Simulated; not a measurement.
# P5HTa2, PBE: a self-consistent calculation at fixed positions

Program: an electronic-structure code (development build), plane waves with its own PAW datasets. The cell is a crystal's, with a point defect. It was generated, and needn't be a real material.

## Input

Lengths are in Å, energies in eV and positions fractional. Keys for the starting density, mixing and convergence are left out.

```yaml
crystal:
  lattice:
    - [4.169339, 3.286509, 0.01283]
    - [4.147961, -3.259525, 0.00769]
    - [2.035655, 0.002961, -4.716461]
  atoms:
    - { symbol: P, position: [0.988999, 0.028375, 0.664] }
    - { symbol: H, position: [0.028991, 0.949514, 0.286084] }
    - { symbol: Ta, position: [0.333594, 0.350982, 0.827239] }
    - { symbol: Ta, position: [0.64732, 0.729734, 0.140389] }
    - { symbol: P, position: [0.370079, 0.894938, 0.678897] }
    - { symbol: P, position: [0.180679, 0.583722, 0.322159] }
    - { symbol: P, position: [0.603304, 0.098716, 0.329591] }
    - { symbol: P, position: [0.891772, 0.399635, 0.660388] }
kpoints:
  mp_grid: { grid: [4, 4, 4], shift: [0.0, 0.0, 0.0] }
magnetization:
  spin_polarized: false
scf:
  occupations: { method: gaussian, width: 0.0392 }
  lower_state_search: "off"
hamiltonian:
  pseudopotentials: { kind: paw }
  xc: pbe
basis:
  ecutwfc: 420
```

## Result

- Free energy: -23654.2384 eV per cell, -2956.7798 eV per atom (its zero depends on the PAW datasets)
- Energy extrapolated to zero smearing: -23654.2362 eV per cell
- Valence electrons: 52
- k-points at the start of the run: 36
- Spin: not polarised

Electrons near each atom are the smooth valence density's integral over a sphere (radii in Å: P 1.39, H 0.66, Ta 1.40). The spheres may overlap, only waves up to 11 Å⁻¹ are summed, and the values aren't ionic charges.

| Atom | Electrons |
|---|---|
| P 1 | 5.32 |
| H 2 | 0.54 |
| Ta 3 | 10.91 |
| Ta 4 | 10.99 |
| P 5 | 5.31 |
| P 6 | 4.81 |
| P 7 | 4.96 |
| P 8 | 5.28 |

Long-wave Fourier components of the smooth valence density, as its integral over the cell times exp(-iG·r), in electrons:

| h k l | d, Å | Re | Im |
|---|---|---|---|
| 1 0 0 | 4.988 | -7.57 | -1.96 |
| 0 1 0 | 4.956 | -3.02 | 1.28 |
| 0 0 1 | 4.721 | 2.45 | 2.98 |
| 1 0 1 | 3.974 | 4.41 | 3.95 |
| 0 1 1 | 3.964 | 8.55 | 0.87 |
| 1 1 0 | 3.822 | -7.29 | 1.61 |
| 1 1 1 | 3.789 | -7.70 | 3.02 |
| 1 -1 0 | 3.273 | 7.93 | 5.51 |
| 1 0 -1 | 3.060 | -13.7 | -1.01 |
| 0 1 -1 | 3.050 | -13.3 | 3.85 |
| 1 -1 -1 | 2.692 | 5.20 | 0.03 |
| 1 -1 1 | 2.688 | 9.39 | 3.43 |
| 2 1 1 | 2.532 | 4.15 | -0.06 |
| 1 1 -1 | 2.524 | -0.82 | -1.21 |

This state isn't known to be the ground state.
